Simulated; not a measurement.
# Se4Sb4I4, r2SCAN: a self-consistent calculation at fixed positions

Program: an electronic-structure code (development build), plane waves with its own PAW datasets. The cell is a known structure type with other elements put in, at an estimated volume. It was generated, and needn't be a real material.

## Input

Lengths are in Å, energies in eV and positions fractional. Keys for the starting density, mixing and convergence are left out.

```yaml
crystal:
  lattice:
    - [8.629579, 0.0, 0.0]
    - [0.0, 10.260286, 0.0]
    - [0.0, 0.0, 4.152732]
  atoms:
    - { symbol: Se, position: [0.8404, 0.0498, 0.25] }
    - { symbol: Se, position: [0.1596, 0.9502, 0.75] }
    - { symbol: Se, position: [0.3404, 0.4502, 0.25] }
    - { symbol: Se, position: [0.6596, 0.5498, 0.75] }
    - { symbol: Sb, position: [0.1189, 0.1243, 0.25] }
    - { symbol: Sb, position: [0.8811, 0.8757, 0.75] }
    - { symbol: Sb, position: [0.6189, 0.3757, 0.25] }
    - { symbol: Sb, position: [0.3811, 0.6243, 0.75] }
    - { symbol: I, position: [0.508, 0.8276, 0.25] }
    - { symbol: I, position: [0.492, 0.1724, 0.75] }
    - { symbol: I, position: [0.008, 0.6724, 0.25] }
    - { symbol: I, position: [0.992, 0.3276, 0.75] }
kpoints:
  mp_grid: { grid: [2, 2, 4], shift: [0.5, 0.0, 0.0] }
magnetization:
  spin_polarized: false
scf:
  occupations: { method: fermi_dirac, width: 0.0379 }
  lower_state_search: "off"
hamiltonian:
  pseudopotentials: { kind: paw }
  xc: r2scan
basis:
  ecutwfc: 500
```

## Result

- Free energy: -78025.0246 eV per cell, -6502.0854 eV per atom (its zero depends on the PAW datasets)
- Energy extrapolated to zero smearing: -78025.0246 eV per cell
- Valence electrons: 192
- k-points at the start of the run: 6
- Spin: not polarised

Electrons near each atom are the smooth valence density's integral over a sphere (radii in Å: Se 1.40, Sb 1.40, I 1.40). The spheres may overlap, only waves up to 11 Å⁻¹ are summed, and the values aren't ionic charges.

| Atom | Electrons |
|---|---|
| Se 1 | 15.07 |
| Se 2 | 15.07 |
| Se 3 | 15.07 |
| Se 4 | 15.07 |
| Sb 5 | 12.95 |
| Sb 6 | 12.95 |
| Sb 7 | 12.95 |
| Sb 8 | 12.95 |
| I 9 | 15.09 |
| I 10 | 15.09 |
| I 11 | 15.09 |
| I 12 | 15.09 |

Long-wave Fourier components of the smooth valence density, as its integral over the cell times exp(-iG·r), in electrons:

| h k l | d, Å | Re | Im |
|---|---|---|---|
| 1 1 0 | 6.604 | 28.8 | 0.00 |
| 1 -1 0 | 6.604 | 28.8 | 0.00 |
| 0 2 0 | 5.130 | 13.7 | 0.00 |
| 1 2 0 | 4.410 | -6.64 | 0.00 |
| 1 -2 0 | 4.410 | 6.64 | 0.00 |
| 2 0 0 | 4.315 | 32.8 | 0.00 |
| 2 1 0 | 3.977 | -11.4 | 0.00 |
| 2 -1 0 | 3.977 | 11.4 | 0.00 |
| 0 1 1 | 3.849 | -1.81 | 0.00 |
| 0 1 -1 | 3.849 | 1.81 | 0.00 |
| 1 1 1 | 3.515 | 20.3 | 0.00 |
| 1 1 -1 | 3.515 | -20.3 | 0.00 |
| 1 -1 1 | 3.515 | 20.3 | 0.00 |
| 1 -1 -1 | 3.515 | -20.3 | 0.00 |

This state isn't known to be the ground state.
